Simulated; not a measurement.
# Pr2Ti2SO5, PBE: a self-consistent calculation at fixed positions

Program: an electronic-structure code (development build), plane waves with its own PAW datasets. The cell is a crystal's, with a point defect. It was generated, and needn't be a real material.

## Input

Lengths are in Å, energies in eV and positions fractional. Keys for the starting density, mixing and convergence are left out.

```yaml
crystal:
  lattice:
    - [0.002064, 3.836204, 0.001295]
    - [3.888592, 0.002064, 0.009176]
    - [1.918025, 1.91528, -11.337008]
  atoms:
    - { symbol: Pr, position: [0.318961, 0.400567, 0.332906] }
    - { symbol: Pr, position: [0.617571, 0.710679, 0.661095] }
    - { symbol: Ti, position: [0.133817, 0.07818, 0.838618] }
    - { symbol: Ti, position: [0.893675, 0.948821, 0.172259] }
    - { symbol: S, position: [0.817535, 0.752058, 0.419092] }
    - { symbol: O, position: [0.585672, 0.099314, 0.815022] }
    - { symbol: O, position: [0.103811, 0.552628, 0.796964] }
    - { symbol: O, position: [0.375884, 0.858231, 0.208533] }
    - { symbol: O, position: [0.882429, 0.43369, 0.169235] }
    - { symbol: O, position: [0.975273, 0.007797, 0.002784] }
kpoints:
  mp_grid: { grid: [5, 5, 2], shift: [0.5, 0.0, 0.0] }
magnetization:
  spin_polarized: false
scf:
  occupations: { method: fermi_dirac }
  lower_state_search: "off"
hamiltonian:
  pseudopotentials: { kind: paw }
  xc: pbe
basis:
  ecutwfc: 420
```

## Result

- Free energy: -22620.1054 eV per cell, -2262.0105 eV per atom (its zero depends on the PAW datasets)
- Energy extrapolated to zero smearing: -22619.6443 eV per cell
- Valence electrons: 86
- k-points at the start of the run: 26
- Spin: not polarised

Electrons near each atom are the smooth valence density's integral over a sphere (radii in Å: Pr 1.40, Ti 1.40, S 1.32, O 0.95). The spheres may overlap, only waves up to 11 Å⁻¹ are summed, and the values aren't ionic charges.

| Atom | Electrons |
|---|---|
| Pr 1 | 10.66 |
| Pr 2 | 10.44 |
| Ti 3 | 12.27 |
| Ti 4 | 11.80 |
| S 5 | 5.52 |
| O 6 | 5.77 |
| O 7 | 5.73 |
| O 8 | 5.79 |
| O 9 | 5.68 |
| O 10 | 5.63 |

Long-wave Fourier components of the smooth valence density, as its integral over the cell times exp(-iG·r), in electrons:

| h k l | d, Å | Re | Im |
|---|---|---|---|
| 0 0 1 | 11.342 | 8.45 | -3.30 |
| 0 0 2 | 5.671 | -27.3 | 3.89 |
| 0 1 0 | 3.836 | 10.5 | 5.51 |
| 0 1 1 | 3.830 | 16.3 | -3.57 |
| 1 0 0 | 3.783 | 9.98 | 0.62 |
| 1 0 1 | 3.782 | 16.1 | -5.12 |
| 0 0 3 | 3.781 | -14.1 | -2.47 |
| 0 1 -1 | 3.465 | 13.3 | -8.84 |
| 0 1 2 | 3.451 | 15.0 | -1.50 |
| 1 0 -1 | 3.422 | 11.6 | 2.30 |
| 1 0 2 | 3.420 | 20.9 | 5.60 |
| 0 1 -2 | 2.959 | -10.0 | -0.36 |
| 0 1 3 | 2.946 | -12.4 | 7.68 |
| 1 0 -2 | 2.930 | -11.4 | 4.59 |

This state isn't known to be the ground state.
